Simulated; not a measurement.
# MoBa2ZnO6, a composed functional: a self-consistent calculation at fixed positions

Program: an electronic-structure code (development build), plane waves with its own PAW datasets. The cell is a known structure type with other elements put in, at an estimated volume. It was generated, and needn't be a real material.

## Input

Lengths are in Å, energies in eV and positions fractional. Keys for the starting density, mixing and convergence are left out.

```yaml
crystal:
  lattice:
    - [0.0, 4.050412, 4.050412]
    - [4.050412, 0.0, 4.050412]
    - [4.050412, 4.050412, 0.0]
  atoms:
    - { symbol: Mo, position: [0.0, 0.0, 0.0] }
    - { symbol: Ba, position: [0.25, 0.25, 0.25] }
    - { symbol: Ba, position: [0.75, 0.75, 0.75] }
    - { symbol: Zn, position: [0.5, 0.5, 0.5] }
    - { symbol: O, position: [0.776, 0.224, 0.224] }
    - { symbol: O, position: [0.224, 0.776, 0.224] }
    - { symbol: O, position: [0.224, 0.776, 0.776] }
    - { symbol: O, position: [0.776, 0.224, 0.776] }
    - { symbol: O, position: [0.224, 0.224, 0.776] }
    - { symbol: O, position: [0.776, 0.776, 0.224] }
kpoints:
  mp_grid: { grid: [4, 4, 4], shift: [0.0, 0.0, 0.0] }
magnetization:
  spin_polarized: false
scf:
  occupations: { method: methfessel_paxton, width: 0.1121 }
  lower_state_search: "off"
hamiltonian:
  pseudopotentials: { kind: paw }
  xc:
    exchange: { pbe: { weight: 1.0, kappa: 1.295, mu: 0.2657 } }
    correlation: lda
basis:
  ecutwfc: 420
```

## Result

- Free energy: -24045.4096 eV per cell, -2404.5410 eV per atom (its zero depends on the PAW datasets)
- Energy extrapolated to zero smearing: -24045.4096 eV per cell
- Valence electrons: 82
- k-points at the start of the run: 8
- Spin: not polarised

Electrons near each atom are the smooth valence density's integral over a sphere (radii in Å: Mo 1.40, Ba 1.40, Zn 1.40, O 0.95). The spheres may overlap, only waves up to 11 Å⁻¹ are summed, and the values aren't ionic charges.

| Atom | Electrons |
|---|---|
| Mo 1 | 15.05 |
| Ba 2 | 7.45 |
| Ba 3 | 7.45 |
| Zn 4 | 11.06 |
| O 5 | 5.86 |
| O 6 | 5.86 |
| O 7 | 5.86 |
| O 8 | 5.86 |
| O 9 | 5.86 |
| O 10 | 5.86 |

Long-wave Fourier components of the smooth valence density, as its integral over the cell times exp(-iG·r), in electrons:

| h k l | d, Å | Re | Im |
|---|---|---|---|
| 0 0 1 | 4.677 | 5.69 | 0.00 |
| 0 1 0 | 4.677 | 5.69 | 0.00 |
| 1 0 0 | 4.677 | 5.69 | 0.00 |
| 1 1 1 | 4.677 | 5.69 | 0.00 |
| 0 1 1 | 4.050 | 19.5 | 0.00 |
| 1 0 1 | 4.050 | 19.5 | 0.00 |
| 1 1 0 | 4.050 | 19.5 | 0.00 |
| 0 1 -1 | 2.864 | 13.7 | 0.00 |
| 1 0 -1 | 2.864 | 13.7 | 0.00 |
| 1 1 2 | 2.864 | 13.7 | 0.00 |
| 1 2 1 | 2.864 | 13.7 | 0.00 |
| 1 -1 0 | 2.864 | 13.7 | 0.00 |
| 2 1 1 | 2.864 | 13.7 | 0.00 |
| 0 1 2 | 2.442 | -2.70 | 0.00 |

This state isn't known to be the ground state.
